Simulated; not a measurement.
# Cs2CdCl4Br, r2SCAN: a self-consistent calculation at fixed positions

Program: an electronic-structure code (development build), plane waves with its own PAW datasets. The cell is a crystal's, with a point defect. It was generated, and needn't be a real material.

## Input

Lengths are in Å, energies in eV and positions fractional. Keys for the starting density, mixing and convergence are left out.

```yaml
crystal:
  lattice:
    - [0.042125, 5.596836, 0.010856]
    - [5.580555, 0.042125, -0.016764]
    - [2.838238, 2.802062, -8.908496]
  atoms:
    - { symbol: Cs, position: [0.375326, 0.383788, 0.272473] }
    - { symbol: Cs, position: [0.637269, 0.665051, 0.701183] }
    - { symbol: Cd, position: [0.963152, 0.997261, 0.008592] }
    - { symbol: Cl, position: [0.127392, 0.151107, 0.687785] }
    - { symbol: Cl, position: [0.849681, 0.853752, 0.306095] }
    - { symbol: Cl, position: [0.527101, 0.987287, 0.992186] }
    - { symbol: Cl, position: [0.012128, 0.471852, 0.998704] }
    - { symbol: Br, position: [0.253929, 0.617601, 0.519965] }
kpoints:
  mp_grid: { grid: [4, 4, 2], shift: [0.0, 0.0, 0.0] }
magnetization:
  spin_polarized: false
scf:
  occupations: { method: fermi_dirac, width: 0.0296 }
  lower_state_search: "off"
hamiltonian:
  pseudopotentials: { kind: paw }
  xc: r2scan
basis:
  ecutwfc: 500
```

## Result

- Free energy: -26778.5124 eV per cell, -3347.3141 eV per atom (its zero depends on the PAW datasets)
- Energy extrapolated to zero smearing: -26778.4988 eV per cell
- Valence electrons: 73
- k-points at the start of the run: 20
- Spin: not polarised

Electrons near each atom are the smooth valence density's integral over a sphere (radii in Å: Cs 1.40, Cd 1.40, Cl 1.28, Br 1.40). The spheres may overlap, only waves up to 11 Å⁻¹ are summed, and the values aren't ionic charges.

| Atom | Electrons |
|---|---|
| Cs 1 | 6.70 |
| Cs 2 | 6.69 |
| Cd 3 | 18.46 |
| Cl 4 | 6.11 |
| Cl 5 | 6.17 |
| Cl 6 | 6.22 |
| Cl 7 | 6.20 |
| Br 8 | 6.05 |

Long-wave Fourier components of the smooth valence density, as its integral over the cell times exp(-iG·r), in electrons:

| h k l | d, Å | Re | Im |
|---|---|---|---|
| 0 0 1 | 8.905 | 17.4 | -0.29 |
| 1 0 0 | 5.345 | 15.7 | 0.06 |
| 0 1 1 | 5.334 | 19.3 | -4.61 |
| 1 0 1 | 5.333 | 16.3 | 8.79 |
| 0 1 0 | 5.316 | 12.4 | 4.52 |
| 0 0 2 | 4.453 | 14.0 | -4.12 |
| 1 0 -1 | 4.080 | 13.6 | 8.00 |
| 0 1 2 | 4.078 | 12.2 | 1.97 |
| 1 0 2 | 4.064 | 13.5 | -2.14 |
| 0 1 -1 | 4.054 | 18.1 | -3.82 |
| 1 1 1 | 3.982 | 20.9 | -0.28 |
| 1 -1 0 | 3.922 | 21.6 | 10.7 |
| 1 1 2 | 3.637 | 2.31 | 3.14 |
| 1 1 0 | 3.633 | 5.11 | 6.59 |

This state isn't known to be the ground state.
